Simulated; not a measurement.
# Si2Ir2Nd, r2SCAN: a self-consistent calculation at fixed positions

Program: an electronic-structure code (development build), plane waves with its own PAW datasets. The cell is strained, with displaced atoms. It was generated, and needn't be a real material.

## Input

Lengths are in Å, energies in eV and positions fractional. Keys for the starting density, mixing and convergence are left out.

```yaml
crystal:
  lattice:
    - [0.026354, 4.126519, 0.01567]
    - [3.985434, 0.026354, 0.058673]
    - [1.933258, 2.057038, -5.025777]
  atoms:
    - { symbol: Si, position: [0.362117, 0.403282, 0.281412] }
    - { symbol: Si, position: [0.588898, 0.631559, 0.763914] }
    - { symbol: Ir, position: [0.750231, 0.295081, 0.496372] }
    - { symbol: Ir, position: [0.329938, 0.785958, 0.527842] }
    - { symbol: Nd, position: [0.920005, 0.915573, 0.059576] }
kpoints:
  mp_grid: { grid: [5, 5, 4], shift: [0.0, 0.0, 0.0] }
magnetization:
  spin_polarized: false
scf:
  occupations: { method: fermi_dirac }
  lower_state_search: standard
hamiltonian:
  pseudopotentials: { kind: paw }
  xc: r2scan
basis:
  ecutwfc: 500
```

## Result

- Free energy: -32520.1651 eV per cell, -6504.0330 eV per atom (its zero depends on the PAW datasets)
- Energy extrapolated to zero smearing: -32519.9825 eV per cell
- Valence electrons: 56
- k-points at the start of the run: 51
- Spin: not polarised

Electrons near each atom are the smooth valence density's integral over a sphere (radii in Å: Si 1.40, Ir 1.40, Nd 1.40). The spheres may overlap, only waves up to 11 Å⁻¹ are summed, and the values aren't ionic charges.

| Atom | Electrons |
|---|---|
| Si 1 | 4.25 |
| Si 2 | 4.76 |
| Ir 3 | 16.52 |
| Ir 4 | 16.70 |
| Nd 5 | 11.70 |

Long-wave Fourier components of the smooth valence density, as the integral over the cell of the density times exp(-iG·r), in electrons:

| h k l | d, Å | Re | Im |
|---|---|---|---|
| 0 0 1 | 5.061 | -18.3 | -1.66 |
| 1 0 0 | 3.831 | -1.22 | 5.22 |
| 1 0 1 | 3.811 | 14.1 | -1.60 |
| 0 1 0 | 3.744 | 3.79 | 4.78 |
| 0 1 1 | 3.671 | 4.46 | 2.39 |
| 1 1 1 | 2.885 | -8.47 | 13.8 |
| 1 -1 0 | 2.848 | -10.4 | 0.32 |
| 1 0 -1 | 2.622 | 6.87 | 3.99 |
| 0 1 -1 | 2.612 | 6.43 | 3.82 |
| 1 0 2 | 2.603 | -0.59 | 1.53 |
| 0 1 2 | 2.539 | 8.49 | -2.54 |
| 1 1 0 | 2.535 | 16.8 | -3.57 |
| 0 0 2 | 2.531 | 18.3 | -5.54 |
| 1 -1 1 | 2.499 | 19.4 | -3.10 |

This state isn't known to be the ground state. Spin polarisation was switched off, and a magnetic state may lie much lower.
